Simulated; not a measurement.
# I6P4, a composed functional: a self-consistent calculation at fixed positions

Program: an electronic-structure code (development build), plane waves with its own PAW datasets. The cell is a known structure type with other elements put in, at an estimated volume. It was generated, and needn't be a real material.

## Input

Lengths are in Å, energies in eV and positions fractional. Keys for the starting density, mixing and convergence are left out.

```yaml
crystal:
  lattice:
    - [6.989023, 0.0, 0.0]
    - [0.0, 6.989023, 0.0]
    - [0.0, 0.0, 6.989023]
  atoms:
    - { symbol: I, position: [0.0, 0.5, 0.5] }
    - { symbol: I, position: [0.0, 0.5, 0.0] }
    - { symbol: I, position: [0.5, 0.0, 0.5] }
    - { symbol: I, position: [0.0, 0.0, 0.5] }
    - { symbol: I, position: [0.5, 0.0, 0.0] }
    - { symbol: I, position: [0.5, 0.5, 0.0] }
    - { symbol: P, position: [0.25, 0.25, 0.25] }
    - { symbol: P, position: [0.25, 0.75, 0.75] }
    - { symbol: P, position: [0.75, 0.75, 0.25] }
    - { symbol: P, position: [0.75, 0.25, 0.75] }
kpoints:
  mp_grid: { grid: [2, 2, 2], shift: [0, 0, 0] }
magnetization:
  spin_polarized: false
scf:
  occupations: { method: fermi_dirac }
hamiltonian:
  pseudopotentials: { kind: paw }
  xc: { exchange: pbe, correlation: pbe, exx: { coeff: 0.125 } }
basis:
  ecutwfc: 420
```

## Result

The hybrid ran on the mesh above. Its free energy and density were then corrected to a 3×3×3 mesh, by adding the change that a PBE run showed between the two meshes.

- Free energy: -48102.9741 eV per cell, -4810.2974 eV per atom (its zero depends on the PAW datasets)
- Valence electrons: 122
- k-points at the start of the run: 4
- Spin: not polarised

Electrons near each atom are the smooth valence density's integral over a sphere (radii in Å: I 1.40, P 1.39). The spheres may overlap, only waves up to 11 Å⁻¹ are summed, and the values aren't ionic charges.

| Atom | Electrons |
|---|---|
| I 1 | 15.00 |
| I 2 | 15.00 |
| I 3 | 15.00 |
| I 4 | 15.00 |
| I 5 | 15.00 |
| I 6 | 15.00 |
| P 7 | 3.88 |
| P 8 | 3.88 |
| P 9 | 3.88 |
| P 10 | 3.88 |

Long-wave Fourier components of the smooth valence density, as its integral over the cell times exp(-iG·r), in electrons:

| h k l | d, Å | Re | Im |
|---|---|---|---|
| 0 1 1 | 4.942 | -27.2 | 0.00 |
| 0 1 -1 | 4.942 | -27.2 | 0.00 |
| 1 0 1 | 4.942 | -27.2 | 0.00 |
| 1 0 -1 | 4.942 | -27.2 | 0.00 |
| 1 1 0 | 4.942 | -27.2 | 0.00 |
| 1 -1 0 | 4.942 | -27.2 | 0.00 |
| 1 1 1 | 4.035 | 0.00 | 10.9 |
| 1 1 -1 | 4.035 | 0.00 | -10.9 |
| 1 -1 1 | 4.035 | 0.00 | -10.9 |
| 1 -1 -1 | 4.035 | 0.00 | 10.9 |
| 0 0 2 | 3.494 | 59.3 | 0.00 |
| 0 2 0 | 3.494 | 59.3 | 0.00 |
| 2 0 0 | 3.494 | 59.3 | 0.00 |
| 1 2 1 | 2.853 | -19.3 | 0.00 |

This state isn't known to be the ground state.
